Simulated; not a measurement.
# O6Na4K2B2, r2SCAN: a self-consistent calculation at fixed positions

Program: an electronic-structure code (development build), plane waves with its own PAW datasets. The cell is strained, with displaced atoms. It was generated, and needn't be a real material.

## Input

Lengths are in Å, energies in eV and positions fractional. Keys for the starting density, mixing and convergence are left out.

```yaml
crystal:
  lattice:
    - [5.784291, 0.114096, 0.036678]
    - [0.10584, 5.328853, -0.064149]
    - [0.033818, -0.06376, 5.622414]
  atoms:
    - { symbol: O, position: [0.245466, 0.763419, 0.031107] }
    - { symbol: O, position: [0.742143, 0.243726, 0.955934] }
    - { symbol: Na, position: [0.481571, 0.747737, 0.372365] }
    - { symbol: Na, position: [0.021853, 0.746596, 0.365695] }
    - { symbol: Na, position: [0.975345, 0.25043, 0.628193] }
    - { symbol: Na, position: [0.52305, 0.242809, 0.6326] }
    - { symbol: O, position: [0.24628, 0.959109, 0.645032] }
    - { symbol: O, position: [0.255703, 0.53234, 0.651471] }
    - { symbol: O, position: [0.747038, 0.05137, 0.348307] }
    - { symbol: O, position: [0.753189, 0.46916, 0.344467] }
    - { symbol: K, position: [0.746472, 0.737875, 0.920103] }
    - { symbol: K, position: [0.251278, 0.258017, 0.072784] }
    - { symbol: B, position: [0.241485, 0.753449, 0.795177] }
    - { symbol: B, position: [0.758127, 0.250845, 0.197126] }
kpoints:
  mp_grid: { grid: [3, 4, 3], shift: [0.0, 0.0, 0.5] }
magnetization:
  spin_polarized: false
scf:
  occupations: { method: fermi_dirac }
  lower_state_search: "off"
hamiltonian:
  pseudopotentials: { kind: paw }
  xc: r2scan
basis:
  ecutwfc: 500
```

## Result

- Free energy: -12777.6605 eV per cell, -912.6900 eV per atom (its zero depends on the PAW datasets)
- Energy extrapolated to zero smearing: -12777.6605 eV per cell
- Valence electrons: 96
- k-points at the start of the run: 19
- Spin: not polarised

Electrons near each atom are the smooth valence density's integral over a sphere (radii in Å: O 0.95, Na 1.40, K 1.40, B 1.15). The spheres may overlap, only waves up to 11 Å⁻¹ are summed, and the values aren't ionic charges.

| Atom | Electrons |
|---|---|
| O 1 | 5.93 |
| O 2 | 5.90 |
| Na 3 | 8.63 |
| Na 4 | 8.62 |
| Na 5 | 8.63 |
| Na 6 | 8.67 |
| O 7 | 5.90 |
| O 8 | 5.88 |
| O 9 | 5.91 |
| O 10 | 5.89 |
| K 11 | 7.89 |
| K 12 | 7.89 |
| B 13 | 5.40 |
| B 14 | 5.33 |

Long-wave Fourier components of the smooth valence density, as its integral over the cell times exp(-iG·r), in electrons:

| h k l | d, Å | Re | Im |
|---|---|---|---|
| 1 0 0 | 5.780 | -0.21 | 0.36 |
| 0 0 1 | 5.621 | -9.82 | 0.51 |
| 0 1 0 | 5.325 | -0.36 | -0.34 |
| 1 0 1 | 4.056 | 9.33 | -0.66 |
| 1 0 -1 | 4.004 | -9.47 | 0.45 |
| 1 1 0 | 3.996 | 10.4 | -0.16 |
| 0 1 -1 | 3.912 | -11.5 | -0.36 |
| 1 -1 0 | 3.841 | -10.8 | -0.79 |
| 0 1 1 | 3.821 | 11.1 | 0.40 |
| 1 1 -1 | 3.271 | -4.41 | 0.03 |
| 1 1 1 | 3.244 | -4.73 | 0.74 |
| 1 -1 1 | 3.210 | 4.79 | -0.91 |
| 1 -1 -1 | 3.134 | 4.99 | -0.92 |
| 2 0 0 | 2.890 | -13.7 | -0.87 |

This state isn't known to be the ground state.
